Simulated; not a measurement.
# Tl3Mg3Pr3, r2SCAN: a self-consistent calculation at fixed positions

Program: an electronic-structure code (development build), plane waves with its own PAW datasets. The cell is a known structure type with other elements put in, then strained and with its atoms displaced. It was generated, and needn't be a real material.

## Input

Lengths are in Å, energies in eV and positions fractional. Keys for the starting density, mixing and convergence are left out.

```yaml
crystal:
  lattice:
    - [8.038697, -0.009166, 0.015092]
    - [-4.027287, 6.941053, 0.019471]
    - [0.009125, 0.018861, 4.856776]
  atoms:
    - { symbol: Tl, position: [0.339592, 0.66934, 0.497662] }
    - { symbol: Tl, position: [0.671236, 0.335812, 0.493512] }
    - { symbol: Tl, position: [0.994657, 0.998718, 0.00519] }
    - { symbol: Mg, position: [0.248913, 0.002792, 0.504467] }
    - { symbol: Mg, position: [0.76075, 0.761179, 0.508942] }
    - { symbol: Mg, position: [0.998662, 0.247758, 0.500985] }
    - { symbol: Pr, position: [0.573766, 0.998749, 0.992703] }
    - { symbol: Pr, position: [0.423287, 0.4201, 0.992933] }
    - { symbol: Pr, position: [0.002796, 0.578215, 0.003186] }
kpoints:
  mp_grid: { grid: [3, 3, 4], shift: [0.0, 0.0, 0.5] }
magnetization:
  spin_polarized: false
scf:
  occupations: { method: fermi_dirac }
  lower_state_search: standard
hamiltonian:
  pseudopotentials: { kind: paw }
  xc: r2scan
basis:
  ecutwfc: 500
```

## Result

- Free energy: -61000.0410 eV per cell, -6777.7823 eV per atom (its zero depends on the PAW datasets)
- Energy extrapolated to zero smearing: -60999.4673 eV per cell
- Valence electrons: 108
- k-points at the start of the run: 18
- Spin: not polarised

Electrons near each atom are the smooth valence density's integral over a sphere (radii in Å: Tl 1.40, Mg 1.40, Pr 1.40). The spheres may overlap, only waves up to 11 Å⁻¹ are summed, and the values aren't ionic charges.

| Atom | Electrons |
|---|---|
| Tl 1 | 11.43 |
| Tl 2 | 11.43 |
| Tl 3 | 11.41 |
| Mg 4 | 8.80 |
| Mg 5 | 8.80 |
| Mg 6 | 8.80 |
| Pr 7 | 10.30 |
| Pr 8 | 10.30 |
| Pr 9 | 10.30 |

Long-wave Fourier components of the smooth valence density, as its integral over the cell times exp(-iG·r), in electrons:

| h k l | d, Å | Re | Im |
|---|---|---|---|
| 1 -1 0 | 6.962 | 1.04 | 0.28 |
| 1 0 0 | 6.948 | 1.26 | 0.47 |
| 0 1 0 | 6.936 | 1.71 | 0.08 |
| 0 0 1 | 4.857 | -8.48 | 0.52 |
| 2 -1 0 | 4.019 | 10.4 | 2.14 |
| 1 -2 0 | 4.012 | 11.0 | -1.81 |
| 1 1 0 | 4.004 | 9.91 | -1.75 |
| 1 0 1 | 3.994 | 3.50 | -1.06 |
| 0 1 1 | 3.993 | 3.15 | 0.49 |
| 1 -1 -1 | 3.985 | 3.93 | -0.71 |
| 1 -1 1 | 3.982 | 3.44 | 0.45 |
| 1 0 -1 | 3.967 | 3.48 | 0.45 |
| 0 1 -1 | 3.964 | 3.83 | -0.32 |
| 2 -2 0 | 3.481 | 6.74 | 0.22 |

This state isn't known to be the ground state.
